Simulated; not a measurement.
# Br4O4Sc4, r2SCAN: a self-consistent calculation at fixed positions

Program: an electronic-structure code (development build), plane waves with its own PAW datasets. The cell is a slab in vacuum. It was generated, and needn't be a real material.

## Input

Lengths are in Å, energies in eV and positions fractional. Keys for the starting density, mixing and convergence are left out.

```yaml
crystal:
  lattice:
    - [8.988036, 0.0, 0.0]
    - [-0.169007, 3.598486, 0.0]
    - [0.0, 0.0, 18.60778]
  atoms:
    - { symbol: Br, position: [0.168407, 0.215025, 0.163853] }
    - { symbol: Br, position: [0.1566, 0.248544, 0.365977] }
    - { symbol: Br, position: [0.842248, 0.733905, 0.048844] }
    - { symbol: Br, position: [0.827908, 0.792228, 0.272033] }
    - { symbol: O, position: [0.460679, 0.765766, 0.052803] }
    - { symbol: O, position: [0.466517, 0.756019, 0.264494] }
    - { symbol: O, position: [0.525841, 0.263408, 0.161042] }
    - { symbol: O, position: [0.512708, 0.246937, 0.370087] }
    - { symbol: Sc, position: [0.388582, 0.713553, 0.162683] }
    - { symbol: Sc, position: [0.381091, 0.696826, 0.378607] }
    - { symbol: Sc, position: [0.603068, 0.230678, 0.060661] }
    - { symbol: Sc, position: [0.604338, 0.257332, 0.266705] }
kpoints:
  mp_grid: { grid: [2, 5, 1], shift: [0.5, 0.0, 0.0] }
magnetization:
  spin_polarized: false
scf:
  occupations: { method: fermi_dirac }
  lower_state_search: "off"
hamiltonian:
  pseudopotentials: { kind: paw }
  xc: r2scan
basis:
  ecutwfc: 500
```

## Result

- Free energy: -22030.8395 eV per cell, -1835.9033 eV per atom (its zero depends on the PAW datasets)
- Energy extrapolated to zero smearing: -22030.8395 eV per cell
- Valence electrons: 96
- k-points at the start of the run: 5
- Spin: not polarised

Electrons near each atom are the smooth valence density's integral over a sphere (radii in Å: Br 1.40, O 0.95, Sc 1.40). The spheres may overlap, only waves up to 11 Å⁻¹ are summed, and the values aren't ionic charges.

| Atom | Electrons |
|---|---|
| Br 1 | 6.15 |
| Br 2 | 6.13 |
| Br 3 | 6.09 |
| Br 4 | 6.14 |
| O 5 | 5.64 |
| O 6 | 5.75 |
| O 7 | 5.79 |
| O 8 | 5.68 |
| Sc 9 | 9.80 |
| Sc 10 | 9.49 |
| Sc 11 | 9.60 |
| Sc 12 | 9.71 |

Long-wave Fourier components of the smooth valence density, as the integral over the cell of the density times exp(-iG·r), in electrons:

| h k l | d, Å | Re | Im |
|---|---|---|---|
| 0 0 1 | 18.608 | 15.5 | -68.5 |
| 0 0 2 | 9.304 | -15.6 | -6.98 |
| 1 0 0 | 8.978 | -40.7 | -2.23 |
| 1 0 1 | 8.086 | -10.8 | 39.6 |
| 1 0 -1 | 8.086 | -3.09 | -19.6 |
| 1 0 2 | 6.461 | 12.3 | 7.13 |
| 1 0 -2 | 6.461 | 2.11 | -1.90 |
| 0 0 3 | 6.203 | 11.8 | -13.8 |
| 1 0 3 | 5.103 | -11.4 | 15.8 |
| 1 0 -3 | 5.103 | 4.72 | 2.61 |
| 0 0 4 | 4.652 | -9.29 | -12.1 |
| 2 0 0 | 4.489 | 17.4 | 2.53 |
| 2 0 1 | 4.364 | 4.77 | -13.8 |
| 2 0 -1 | 4.364 | 2.54 | 11.0 |

This state isn't known to be the ground state.
